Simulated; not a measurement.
# Y4Ni4Sn2, r2SCAN: a self-consistent calculation at fixed positions

Program: an electronic-structure code (development build), plane waves with its own PAW datasets. The cell is a known structure type with other elements put in, then strained and with its atoms displaced. It was generated, and needn't be a real material.

## Input

Lengths are in Å, energies in eV and positions fractional. Keys for the starting density, mixing and convergence are left out.

```yaml
crystal:
  lattice:
    - [7.483575, 0.125764, 0.064089]
    - [0.125764, 7.578608, 0.050458]
    - [0.03027, 0.023832, 3.537999]
  atoms:
    - { symbol: "Y", position: [0.150987, 0.652214, 0.524908] }
    - { symbol: "Y", position: [0.325463, 0.181259, 0.523306] }
    - { symbol: "Y", position: [0.820873, 0.342384, 0.45605] }
    - { symbol: "Y", position: [0.6721, 0.835292, 0.556023] }
    - { symbol: Ni, position: [0.375171, 0.866478, 0.033628] }
    - { symbol: Ni, position: [0.129615, 0.373066, 0.990854] }
    - { symbol: Ni, position: [0.635222, 0.13034, 0.957952] }
    - { symbol: Ni, position: [0.881244, 0.624128, 0.02802] }
    - { symbol: Sn, position: [0.992096, 0.00625, 0.006903] }
    - { symbol: Sn, position: [0.501098, 0.493317, 0.001084] }
kpoints:
  mp_grid: { grid: [3, 3, 5], shift: [0.5, 0.5, 0.0] }
magnetization:
  spin_polarized: false
scf:
  occupations: { method: fermi_dirac }
  lower_state_search: "off"
hamiltonian:
  pseudopotentials: { kind: paw }
  xc: r2scan
basis:
  ecutwfc: 500
```

## Result

- Free energy: -50902.2413 eV per cell, -5090.2241 eV per atom (its zero depends on the PAW datasets)
- Energy extrapolated to zero smearing: -50902.1216 eV per cell
- Valence electrons: 144
- k-points at the start of the run: 23
- Spin: not polarised

Electrons near each atom are the smooth valence density's integral over a sphere (radii in Å: Y 1.40, Ni 1.38, Sn 1.40). The spheres may overlap, only waves up to 11 Å⁻¹ are summed, and the values aren't ionic charges.

| Atom | Electrons |
|---|---|
| Y 1 | 8.96 |
| Y 2 | 8.96 |
| Y 3 | 8.98 |
| Y 4 | 8.94 |
| Ni 5 | 17.51 |
| Ni 6 | 17.75 |
| Ni 7 | 17.65 |
| Ni 8 | 17.75 |
| Sn 9 | 12.28 |
| Sn 10 | 12.31 |

Long-wave Fourier components of the smooth valence density, as its integral over the cell times exp(-iG·r), in electrons:

| h k l | d, Å | Re | Im |
|---|---|---|---|
| 0 1 0 | 7.575 | -2.88 | -1.66 |
| 1 0 0 | 7.480 | 1.71 | 1.44 |
| 1 1 0 | 5.413 | -17.0 | 2.81 |
| 1 -1 0 | 5.236 | -17.0 | 1.24 |
| 0 2 0 | 3.788 | 4.32 | 0.62 |
| 2 0 0 | 3.740 | 4.04 | -0.29 |
| 0 0 1 | 3.537 | 52.3 | 0.91 |
| 1 2 0 | 3.425 | 25.6 | -2.51 |
| 2 1 0 | 3.398 | -25.9 | 4.90 |
| 1 -2 0 | 3.335 | -20.6 | 5.72 |
| 2 -1 0 | 3.310 | 22.9 | -2.99 |
| 0 1 1 | 3.221 | 4.25 | 2.91 |
| 1 0 1 | 3.219 | -0.92 | -3.31 |
| 0 1 -1 | 3.189 | -4.32 | -3.28 |

This state isn't known to be the ground state.
